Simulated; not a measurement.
# TmRh2Ge2, PBE: a self-consistent calculation at fixed positions

Program: an electronic-structure code (development build), plane waves with its own PAW datasets. The cell matches entry 1538023 of the Crystallography Open Database, at 0.971 times its volume per atom.

## Input

Lengths are in Å, energies in eV and positions fractional. Keys for the starting density, mixing and convergence are left out.

```yaml
crystal:
  lattice:
    - [0.0, 4.023657, 0.0]
    - [4.023657, 0.0, 0.0]
    - [2.011829, 2.011829, -5.01546]
  atoms:
    - { symbol: Tm, position: [0.0, 0.0, 0.0] }
    - { symbol: Rh, position: [0.75, 0.25, 0.5] }
    - { symbol: Rh, position: [0.25, 0.75, 0.5] }
    - { symbol: Ge, position: [0.375, 0.375, 0.25] }
    - { symbol: Ge, position: [0.625, 0.625, 0.75] }
kpoints:
  mp_grid: { grid: [5, 5, 4], shift: [0.0, 0.0, 0.0] }
magnetization:
  spin_polarized: false
scf:
  occupations: { method: fermi_dirac }
  lower_state_search: "off"
hamiltonian:
  pseudopotentials: { kind: paw }
  xc: pbe
basis:
  ecutwfc: 420
```

## Result

- Free energy: -34310.9408 eV per cell, -6862.1882 eV per atom (its zero depends on the PAW datasets)
- Energy extrapolated to zero smearing: -34310.7438 eV per cell
- Valence electrons: 85
- k-points at the start of the run: 33
- Spin: not polarised

Electrons near each atom are the smooth valence density's integral over a sphere (radii in Å: Tm 1.40, Rh 1.40, Ge 1.40). The spheres may overlap, only waves up to 11 Å⁻¹ are summed, and the values aren't ionic charges.

| Atom | Electrons |
|---|---|
| Tm 1 | 20.90 |
| Rh 2 | 16.68 |
| Rh 3 | 16.68 |
| Ge 4 | 13.65 |
| Ge 5 | 13.65 |

Long-wave Fourier components of the smooth valence density, as its integral over the cell times exp(-iG·r), in electrons:

| h k l | d, Å | Re | Im |
|---|---|---|---|
| 0 0 1 | 5.016 | -8.98 | 0.00 |
| 0 1 1 | 3.734 | 2.35 | 0.00 |
| 1 0 1 | 3.734 | 2.35 | 0.00 |
| 0 1 0 | 3.734 | 2.35 | 0.00 |
| 1 0 0 | 3.734 | 2.35 | 0.00 |
| 1 1 1 | 2.845 | 13.5 | 0.00 |
| 1 -1 0 | 2.845 | 13.5 | 0.00 |
| 0 1 2 | 2.572 | 26.7 | 0.00 |
| 0 1 -1 | 2.572 | 26.7 | 0.00 |
| 1 0 2 | 2.572 | 26.7 | 0.00 |
| 1 0 -1 | 2.572 | 26.7 | 0.00 |
| 0 0 2 | 2.508 | 14.6 | 0.00 |
| 1 1 2 | 2.475 | 31.6 | 0.00 |
| 1 -1 1 | 2.475 | 31.6 | 0.00 |

This state isn't known to be the ground state.
